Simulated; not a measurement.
# Co2F4C4S4, PBEsol: a self-consistent calculation at fixed positions

Program: an electronic-structure code (development build), plane waves with its own PAW datasets. The cell is a known structure type with other elements put in, at an estimated volume. It was generated, and needn't be a real material.

## Input

Lengths are in Å, energies in eV and positions fractional. Keys for the starting density, mixing and convergence are left out.

```yaml
crystal:
  lattice:
    - [5.37173254, 1.87734688, 0.0]
    - [-5.37173254, 5.63204262, 0.0]
    - [1.75925041, 0.0, -5.96199571]
  atoms:
    - { symbol: Co, position: [0.0, 0.0, 0.0] }
    - { symbol: Co, position: [0.5, 0.5, 0.0] }
    - { symbol: F, position: [0.293015, 0.568995, 0.82944] }
    - { symbol: F, position: [0.793015, 0.068995, 0.82944] }
    - { symbol: F, position: [0.206985, 0.931005, 0.17056] }
    - { symbol: F, position: [0.706985, 0.431005, 0.17056] }
    - { symbol: C, position: [0.1427, 0.6191, 0.7829] }
    - { symbol: C, position: [0.6427, 0.1191, 0.7829] }
    - { symbol: C, position: [0.3573, 0.8809, 0.2171] }
    - { symbol: C, position: [0.8573, 0.3809, 0.2171] }
    - { symbol: S, position: [0.4327, 0.1891, 0.739] }
    - { symbol: S, position: [0.9327, 0.6891, 0.739] }
    - { symbol: S, position: [0.0673, 0.3109, 0.261] }
    - { symbol: S, position: [0.5673, 0.8109, 0.261] }
kpoints:
  mp_grid: { grid: [4, 3, 3], shift: [0.5, 0.0, 0.5] }
magnetization:
  spin_polarized: false
scf:
  occupations: { method: fermi_dirac }
hamiltonian:
  pseudopotentials: { kind: paw }
  xc: pbesol
basis:
  ecutwfc: 420
```

## Result

- Free energy: -17888.0944 eV per cell, -1277.7210 eV per atom (its zero depends on the PAW datasets)
- Energy extrapolated to zero smearing: -17887.9298 eV per cell
- Valence electrons: 102
- k-points at the start of the run: 18
- Spin: not polarised

Electrons near each atom are the smooth valence density's integral over a sphere (radii in Å: Co 1.39, F 0.96, C 1.06, S 1.32). The spheres may overlap, only waves up to 11 Å⁻¹ are summed, and the values aren't ionic charges.

| Atom | Electrons |
|---|---|
| Co 1 | 16.46 |
| Co 2 | 16.46 |
| F 3 | 7.01 |
| F 4 | 7.01 |
| F 5 | 7.01 |
| F 6 | 7.01 |
| C 7 | 5.18 |
| C 8 | 5.18 |
| C 9 | 5.18 |
| C 10 | 5.18 |
| S 11 | 5.65 |
| S 12 | 5.65 |
| S 13 | 5.65 |
| S 14 | 5.65 |

Long-wave Fourier components of the smooth valence density, as its integral over the cell times exp(-iG·r), in electrons:

| h k l | d, Å | Re | Im |
|---|---|---|---|
| 0 0 1 | 5.962 | 44.9 | 0.00 |
| 1 -1 0 | 5.152 | 14.1 | 0.00 |
| 1 -1 1 | 4.594 | 19.3 | 0.00 |
| 0 2 0 | 3.528 | 33.3 | 0.00 |
| 1 1 0 | 3.528 | 33.3 | 0.00 |
| 1 -1 -1 | 3.446 | 31.5 | 0.00 |
| 0 2 -1 | 3.174 | 1.95 | 0.00 |
| 1 1 1 | 3.174 | 1.95 | 0.00 |
| 0 0 2 | 2.981 | -4.11 | 0.00 |
| 1 -1 2 | 2.970 | 15.8 | 0.00 |
| 0 2 1 | 2.915 | 60.5 | 0.00 |
| 1 1 -1 | 2.915 | 60.5 | 0.00 |
| 2 -2 1 | 2.654 | 24.5 | 0.00 |
| 2 -2 0 | 2.576 | 4.71 | 0.00 |

This state isn't known to be the ground state.
